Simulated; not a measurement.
# Ni2TiSn, r2SCAN: a self-consistent calculation at fixed positions

Program: an electronic-structure code (development build), plane waves with its own PAW datasets. The cell is strained, with displaced atoms. It was generated, and needn't be a real material.

## Input

Lengths are in Å, energies in eV and positions fractional. Keys for the starting density, mixing and convergence are left out.

```yaml
crystal:
  lattice:
    - [0.007471, 3.161691, 3.170406]
    - [3.147911, 0.007255, 3.170622]
    - [3.131025, 3.145021, 0.024141]
  atoms:
    - { symbol: Ni, position: [0.217715, 0.251263, 0.281787] }
    - { symbol: Ni, position: [0.732747, 0.785092, 0.724419] }
    - { symbol: Ti, position: [0.510355, 0.510676, 0.479693] }
    - { symbol: Sn, position: [0.062704, 0.980847, 0.001747] }
kpoints:
  mp_grid: { grid: [5, 5, 5], shift: [0.0, 0.5, 0.5] }
magnetization:
  spin_polarized: false
scf:
  occupations: { method: fermi_dirac, width: 0.108 }
  lower_state_search: "off"
hamiltonian:
  pseudopotentials: { kind: paw }
  xc: r2scan
basis:
  ecutwfc: 500
```

## Result

- Free energy: -20234.7294 eV per cell, -5058.6823 eV per atom (its zero depends on the PAW datasets)
- Energy extrapolated to zero smearing: -20234.6767 eV per cell
- Valence electrons: 62
- k-points at the start of the run: 63
- Spin: not polarised

Electrons near each atom are the smooth valence density's integral over a sphere (radii in Å: Ni 1.38, Ti 1.40, Sn 1.40). The spheres may overlap, only waves up to 11 Å⁻¹ are summed, and the values aren't ionic charges.

| Atom | Electrons |
|---|---|
| Ni 1 | 17.72 |
| Ni 2 | 17.73 |
| Ti 3 | 10.76 |
| Sn 4 | 12.47 |

Long-wave Fourier components of the smooth valence density, as the integral over the cell of the density times exp(-iG·r), in electrons:

| h k l | d, Å | Re | Im |
|---|---|---|---|
| 1 1 1 | 3.650 | 1.58 | -2.61 |
| 0 1 0 | 3.639 | 4.25 | 1.34 |
| 1 0 0 | 3.638 | 1.83 | -2.87 |
| 0 0 1 | 3.613 | -4.10 | -1.06 |
| 1 1 0 | 3.158 | -12.0 | -4.48 |
| 1 0 1 | 3.150 | -12.2 | -6.68 |
| 0 1 1 | 3.136 | -11.7 | 5.13 |
| 2 1 1 | 2.239 | 32.6 | -0.07 |
| 1 2 1 | 2.234 | 34.0 | -3.47 |
| 1 -1 0 | 2.226 | 32.5 | 3.18 |
| 0 1 -1 | 2.222 | 32.9 | -2.34 |
| 1 1 2 | 2.219 | 33.3 | -1.00 |
| 1 0 -1 | 2.217 | 32.6 | 0.64 |
| 2 2 1 | 1.910 | 2.27 | -1.81 |

This state isn't known to be the ground state. Spin polarisation was switched off, and a magnetic state may lie much lower.
